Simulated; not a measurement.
# AlPdZnNi3N, PBE: a self-consistent calculation at fixed positions

Program: an electronic-structure code (development build), plane waves with its own PAW datasets. The cell is a stack of two films. It was generated, and needn't be a real material.

## Input

Lengths are in Å, energies in eV and positions fractional. Keys for the starting density, mixing and convergence are left out.

```yaml
crystal:
  lattice:
    - [3.893149, 0.015113, 0.004655]
    - [0.012774, 3.336437, -0.054414]
    - [0.007656, -0.105875, 6.465448]
  atoms:
    - { symbol: Al, position: [0.31199, 0.080397, 0.153748] }
    - { symbol: Pd, position: [0.836774, 0.586058, 0.144366] }
    - { symbol: Zn, position: [0.857864, 0.808809, 0.764709] }
    - { symbol: Ni, position: [0.333583, 0.310648, 0.758993] }
    - { symbol: Ni, position: [0.855466, 0.303698, 0.482726] }
    - { symbol: Ni, position: [0.333467, 0.792696, 0.458044] }
    - { symbol: "N", position: [0.351056, 0.303678, 0.459083] }
kpoints:
  mp_grid: { grid: [5, 5, 3], shift: [0.0, 0.5, 0.5] }
magnetization:
  spin_polarized: false
scf:
  occupations: { method: fermi_dirac }
  lower_state_search: "off"
hamiltonian:
  pseudopotentials: { kind: paw }
  xc: pbe
basis:
  ecutwfc: 420
```

## Result

- Free energy: -28732.4668 eV per cell, -4104.6381 eV per atom (its zero depends on the PAW datasets)
- Energy extrapolated to zero smearing: -28732.4186 eV per cell
- Valence electrons: 92
- k-points at the start of the run: 38
- Spin: not polarised

Electrons near each atom are the smooth valence density's integral over a sphere (radii in Å: Al 1.40, Pd 1.40, Zn 1.40, Ni 1.38, N 1.02). The spheres may overlap, only waves up to 11 Å⁻¹ are summed, and the values aren't ionic charges.

| Atom | Electrons |
|---|---|
| Al 1 | 2.49 |
| Pd 2 | 17.46 |
| Zn 3 | 11.46 |
| Ni 4 | 17.85 |
| Ni 5 | 18.27 |
| Ni 6 | 19.45 |
| N 7 | 5.44 |

Long-wave Fourier components of the smooth valence density, as its integral over the cell times exp(-iG·r), in electrons:

| h k l | d, Å | Re | Im |
|---|---|---|---|
| 0 0 1 | 6.463 | -24.1 | 5.80 |
| 1 0 0 | 3.893 | 4.62 | 0.85 |
| 1 0 1 | 3.339 | 14.8 | 4.64 |
| 0 1 0 | 3.335 | -14.4 | -1.86 |
| 1 0 -1 | 3.331 | -6.41 | 14.7 |
| 0 0 2 | 3.231 | 3.09 | 2.51 |
| 0 1 -1 | 3.004 | -14.5 | 1.37 |
| 0 1 1 | 2.925 | 6.65 | 11.7 |
| 1 1 0 | 2.542 | -6.56 | -5.40 |
| 1 -1 0 | 2.523 | -1.64 | -7.86 |
| 1 0 2 | 2.490 | 13.5 | -5.81 |
| 1 0 -2 | 2.483 | -11.6 | 8.27 |
| 1 1 -1 | 2.385 | 2.96 | 21.4 |
| 1 -1 1 | 2.372 | 18.7 | 10.3 |

This state isn't known to be the ground state.
